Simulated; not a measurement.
# Cd2Ni6N2, PBE: a self-consistent calculation at fixed positions

Program: an electronic-structure code (development build), plane waves with its own PAW datasets. The cell is disordered. It was generated, and needn't be a real material.

## Input

Lengths are in Å, energies in eV and positions fractional. Keys for the starting density, mixing and convergence are left out.

```yaml
crystal:
  lattice:
    - [4.780898, 0.43499, 0.101224]
    - [-1.014082, 4.005876, -0.366757]
    - [1.502744, 0.477215, 5.839444]
  atoms:
    - { symbol: Cd, position: [0.665497, 0.825509, 0.116169] }
    - { symbol: Cd, position: [0.533949, 0.944683, 0.759312] }
    - { symbol: Ni, position: [0.387069, 0.402923, 0.647559] }
    - { symbol: Ni, position: [0.814123, 0.665904, 0.43338] }
    - { symbol: Ni, position: [0.823619, 0.470805, 0.779802] }
    - { symbol: Ni, position: [0.02995, 0.006226, 0.785841] }
    - { symbol: Ni, position: [0.167799, 0.851237, 0.114775] }
    - { symbol: Ni, position: [0.28356, 0.788025, 0.45392] }
    - { symbol: "N", position: [0.085911, 0.344502, 0.061918] }
    - { symbol: "N", position: [0.57109, 0.309377, 0.115654] }
kpoints:
  mp_grid: { grid: [4, 5, 3], shift: [0.0, 0.0, 0.0] }
magnetization:
  spin_polarized: false
scf:
  occupations: { method: fermi_dirac }
  lower_state_search: "off"
hamiltonian:
  pseudopotentials: { kind: paw }
  xc: pbe
basis:
  ecutwfc: 420
```

## Result

- Free energy: -52302.2823 eV per cell, -5230.2282 eV per atom (its zero depends on the PAW datasets)
- Energy extrapolated to zero smearing: -52302.0811 eV per cell
- Valence electrons: 158
- k-points at the start of the run: 31
- Spin: not polarised

Electrons near each atom are the smooth valence density's integral over a sphere (radii in Å: Cd 1.40, Ni 1.38, N 1.02). The spheres may overlap, only waves up to 11 Å⁻¹ are summed, and the values aren't ionic charges.

| Atom | Electrons |
|---|---|
| Cd 1 | 19.61 |
| Cd 2 | 19.60 |
| Ni 3 | 18.16 |
| Ni 4 | 18.01 |
| Ni 5 | 18.13 |
| Ni 6 | 18.42 |
| Ni 7 | 18.13 |
| Ni 8 | 18.08 |
| N 9 | 4.45 |
| N 10 | 4.56 |

Long-wave Fourier components of the smooth valence density, as its integral over the cell times exp(-iG·r), in electrons:

| h k l | d, Å | Re | Im |
|---|---|---|---|
| 0 0 1 | 5.813 | -0.08 | 24.4 |
| 1 0 0 | 4.568 | -3.49 | 3.68 |
| 1 0 1 | 4.176 | 4.54 | 5.72 |
| 0 1 0 | 4.095 | 11.1 | 40.7 |
| 0 1 -1 | 3.393 | -6.29 | -4.93 |
| 0 1 1 | 3.305 | 46.3 | -9.16 |
| 1 -1 0 | 3.295 | 3.34 | -17.1 |
| 1 0 -1 | 3.200 | 11.7 | 11.0 |
| 1 -1 1 | 3.175 | -2.51 | 11.6 |
| 0 0 2 | 2.907 | -15.4 | -15.1 |
| 1 1 0 | 2.851 | -1.71 | -13.5 |
| 1 0 2 | 2.818 | -12.9 | 6.29 |
| 1 1 1 | 2.724 | 3.42 | -4.65 |
| 1 -1 -1 | 2.633 | 0.61 | 2.01 |

This state isn't known to be the ground state.
